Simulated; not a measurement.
# SeBrO4, PBEsol: a self-consistent calculation at fixed positions

Program: an electronic-structure code (development build), plane waves with its own PAW datasets. The cell is a known structure type with other elements put in, then strained and with its atoms displaced. It was generated, and needn't be a real material.

## Input

Lengths are in Å, energies in eV and positions fractional. Keys for the starting density, mixing and convergence are left out.

```yaml
crystal:
  lattice:
    - [-0.111043, 5.263525, 0.072226]
    - [5.284666, -0.111043, -0.026872]
    - [2.607459, 2.520744, -3.943716]
  atoms:
    - { symbol: Se, position: [0.001435, 0.991233, 0.007653] }
    - { symbol: Br, position: [0.75226, 0.25677, 0.479224] }
    - { symbol: O, position: [0.366974, 0.009779, 0.756303] }
    - { symbol: O, position: [0.987736, 0.097083, 0.286302] }
    - { symbol: O, position: [0.896264, 0.226744, 0.752817] }
    - { symbol: O, position: [0.730091, 0.638056, 0.251487] }
kpoints:
  mp_grid: { grid: [4, 4, 5], shift: [0.5, 0.0, 0.5] }
magnetization:
  spin_polarized: false
scf:
  occupations: { method: fermi_dirac }
  lower_state_search: "off"
hamiltonian:
  pseudopotentials: { kind: paw }
  xc: pbesol
basis:
  ecutwfc: 420
```

## Result

- Free energy: -10389.8320 eV per cell, -1731.6387 eV per atom (its zero depends on the PAW datasets)
- Energy extrapolated to zero smearing: -10389.7867 eV per cell
- Valence electrons: 47
- k-points at the start of the run: 40
- Spin: not polarised

Electrons near each atom are the smooth valence density's integral over a sphere (radii in Å: Se 1.40, Br 1.40, O 0.95). The spheres may overlap, only waves up to 11 Å⁻¹ are summed, and the values aren't ionic charges.

| Atom | Electrons |
|---|---|
| Se 1 | 17.11 |
| Br 2 | 7.50 |
| O 3 | 5.78 |
| O 4 | 5.77 |
| O 5 | 5.80 |
| O 6 | 5.79 |

Long-wave Fourier components of the smooth valence density, as its integral over the cell times exp(-iG·r), in electrons:

| h k l | d, Å | Re | Im |
|---|---|---|---|
| 1 0 0 | 4.439 | 18.1 | 9.04 |
| 0 1 1 | 4.415 | 18.2 | 10.1 |
| 0 1 0 | 4.377 | 19.4 | -8.02 |
| 1 0 1 | 4.328 | 18.1 | -8.81 |
| 0 0 1 | 3.965 | 7.52 | -1.04 |
| 1 -1 0 | 3.807 | 10.8 | 0.01 |
| 1 1 1 | 3.651 | 8.17 | -0.70 |
| 1 -1 -1 | 2.783 | 11.6 | 10.3 |
| 1 -1 1 | 2.710 | 10.9 | -12.5 |
| 1 1 0 | 2.703 | 12.7 | -10.7 |
| 1 1 2 | 2.669 | 12.7 | 11.9 |
| 0 2 1 | 2.640 | 5.56 | 1.00 |
| 2 0 1 | 2.629 | 2.54 | 0.34 |
| 1 0 -1 | 2.388 | 3.48 | 1.37 |

This state isn't known to be the ground state.
